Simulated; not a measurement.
# Eu2As2Mn2F2, PBE: a self-consistent calculation at fixed positions

Program: an electronic-structure code (development build), plane waves with its own PAW datasets. The cell is disordered. It was generated, and needn't be a real material.

## Input

Lengths are in Å, energies in eV and positions fractional. Keys for the starting density, mixing and convergence are left out.

```yaml
crystal:
  lattice:
    - [5.854515, 0.663528, 0.245424]
    - [-0.732989, 4.717027, 1.093542]
    - [1.105663, 0.38523, 5.622027]
  atoms:
    - { symbol: Eu, position: [0.699716, 0.716321, 0.188803] }
    - { symbol: Eu, position: [0.155809, 0.238888, 0.920799] }
    - { symbol: As, position: [0.010024, 0.862283, 0.503725] }
    - { symbol: As, position: [0.056754, 0.410426, 0.391158] }
    - { symbol: Mn, position: [0.416264, 0.140475, 0.408512] }
    - { symbol: Mn, position: [0.6796, 0.179422, 0.726358] }
    - { symbol: F, position: [0.291685, 0.765206, 0.722357] }
    - { symbol: F, position: [0.680675, 0.662945, 0.71395] }
kpoints:
  mp_grid: { grid: [3, 4, 4], shift: [0.5, 0.5, 0.0] }
magnetization:
  spin_polarized: false
scf:
  occupations: { method: fermi_dirac }
  lower_state_search: "off"
hamiltonian:
  pseudopotentials: { kind: paw }
  xc: pbe
basis:
  ecutwfc: 420
```

## Result

- Free energy: -36643.4705 eV per cell, -4580.4338 eV per atom (its zero depends on the PAW datasets)
- Energy extrapolated to zero smearing: -36642.5532 eV per cell
- Valence electrons: 108
- k-points at the start of the run: 24
- Spin: not polarised

Electrons near each atom are the smooth valence density's integral over a sphere (radii in Å: Eu 1.40, As 1.40, Mn 1.40, F 0.96). The spheres may overlap, only waves up to 11 Å⁻¹ are summed, and the values aren't ionic charges.

| Atom | Electrons |
|---|---|
| Eu 1 | 14.76 |
| Eu 2 | 14.73 |
| As 3 | 14.17 |
| As 4 | 14.26 |
| Mn 5 | 14.32 |
| Mn 6 | 14.16 |
| F 7 | 6.67 |
| F 8 | 6.66 |

Long-wave Fourier components of the smooth valence density, as its integral over the cell times exp(-iG·r), in electrons:

| h k l | d, Å | Re | Im |
|---|---|---|---|
| 1 0 0 | 5.698 | 7.20 | 1.22 |
| 0 0 1 | 5.369 | -21.5 | 4.35 |
| 0 1 0 | 4.713 | 6.59 | -7.26 |
| 1 0 1 | 4.528 | -6.36 | -0.80 |
| 0 1 1 | 4.139 | 0.47 | 4.76 |
| 1 -1 0 | 3.820 | 7.75 | -4.32 |
| 1 1 1 | 3.541 | -6.08 | 9.57 |
| 1 0 -1 | 3.487 | -3.95 | 6.33 |
| 1 1 0 | 3.469 | -22.1 | -0.53 |
| 1 -1 -1 | 3.184 | 15.1 | 26.4 |
| 0 1 -1 | 3.146 | -10.9 | -8.80 |
| 1 -1 1 | 3.046 | 10.2 | 4.86 |
| 2 0 0 | 2.849 | -3.32 | -21.8 |
| 2 0 1 | 2.835 | -13.9 | -25.0 |

This state isn't known to be the ground state.
